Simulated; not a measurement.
# Cu2V4O8, PBE +U: a self-consistent calculation at fixed positions

Program: an electronic-structure code (development build), plane waves with its own PAW datasets. The cell is a known structure type with other elements put in, at an estimated volume. It was generated, and needn't be a real material.

## Input

Lengths are in Å, energies in eV and positions fractional. Keys for the starting density, mixing and convergence are left out.

```yaml
crystal:
  lattice:
    - [0.0, 4.09903248, 4.09903248]
    - [4.09903248, 0.0, 4.09903248]
    - [4.09903248, 4.09903248, 0.0]
  atoms:
    - { symbol: Cu, position: [0.0, 0.0, 0.0], spin: 1.0 }
    - { symbol: Cu, position: [0.25, 0.25, 0.25], spin: 1.0 }
    - { symbol: V, position: [0.625, 0.625, 0.625], spin: 2.0 }
    - { symbol: V, position: [0.125, 0.625, 0.625], spin: 2.0 }
    - { symbol: V, position: [0.625, 0.625, 0.125], spin: 2.0 }
    - { symbol: V, position: [0.625, 0.125, 0.625], spin: 2.0 }
    - { symbol: O, position: [0.394, 0.394, 0.394], spin: 0.0 }
    - { symbol: O, position: [0.432, 0.856, 0.856], spin: 0.0 }
    - { symbol: O, position: [0.394, 0.394, 0.818], spin: 0.0 }
    - { symbol: O, position: [0.856, 0.432, 0.856], spin: 0.0 }
    - { symbol: O, position: [0.818, 0.394, 0.394], spin: 0.0 }
    - { symbol: O, position: [0.856, 0.856, 0.856], spin: 0.0 }
    - { symbol: O, position: [0.394, 0.818, 0.394], spin: 0.0 }
    - { symbol: O, position: [0.856, 0.856, 0.432], spin: 0.0 }
kpoints:
  mp_grid: { grid: [4, 4, 4], shift: [0.0, 0.0, 0.0] }
magnetization:
  spin_polarized: true
scf:
  occupations: { method: fermi_dirac }
hamiltonian:
  pseudopotentials: { kind: paw }
  xc: pbe
  hubbard:
    projectors: all-electron-ortho-atomic
    sites:
      - { species: Cu, l: d, u_eff: 5.78 }
      - { species: V, l: d, u_eff: 2.82 }
basis:
  ecutwfc: 420
```

## Result

- Free energy: -29433.3849 eV per cell, -2102.3846 eV per atom (its zero depends on the PAW datasets)
- Energy extrapolated to zero smearing: -29433.3227 eV per cell
- Valence electrons: 138
- k-points at the start of the run: 36 (the crystal's symmetry wasn't imposed)
- Spin: collinear
- Total spin moment of the cell: about 6.0 μB

Electrons near each atom are the smooth valence density's integral over a sphere (radii in Å: Cu 1.40, V 1.40, O 0.95). The spheres may overlap, only waves up to 11 Å⁻¹ are summed, and the values aren't ionic charges. The spin moments are the program's own, from other spheres that don't overlap.

| Atom | Electrons | Spin moment, μB |
|---|---|---|
| Cu 1 | 18.74 | -0.05 |
| Cu 2 | 18.74 | -0.05 |
| V 3 | 13.77 | 1.27 |
| V 4 | 13.74 | 1.14 |
| V 5 | 13.74 | 1.14 |
| V 6 | 13.77 | 1.27 |
| O 7 | 5.86 | -0.02 |
| O 8 | 5.86 | -0.05 |
| O 9 | 5.86 | -0.05 |
| O 10 | 5.86 | -0.02 |
| O 11 | 5.86 | -0.05 |
| O 12 | 5.86 | -0.02 |
| O 13 | 5.86 | -0.02 |
| O 14 | 5.86 | -0.05 |

Long-wave Fourier components of the smooth valence density, as its integral over the cell times exp(-iG·r), in electrons:

| h k l | d, Å | Re | Im |
|---|---|---|---|
| 0 0 1 | 4.733 | -3.28 | 3.28 |
| 0 1 0 | 4.733 | -3.29 | 3.29 |
| 1 0 0 | 4.733 | -3.28 | 3.28 |
| 1 1 1 | 4.733 | -3.29 | -3.29 |
| 1 0 1 | 4.099 | 0.00 | 0.03 |
| 0 1 -1 | 2.898 | 30.9 | 0.00 |
| 1 0 -1 | 2.898 | 31.0 | 0.00 |
| 1 1 2 | 2.898 | 30.9 | 0.00 |
| 1 2 1 | 2.898 | 30.7 | 0.00 |
| 1 -1 0 | 2.898 | 30.9 | 0.00 |
| 2 1 1 | 2.898 | 30.9 | 0.00 |
| 0 1 2 | 2.472 | 21.7 | 21.7 |
| 0 2 1 | 2.472 | 21.9 | 21.9 |
| 1 0 2 | 2.472 | 21.9 | 21.9 |

This state isn't known to be the ground state.
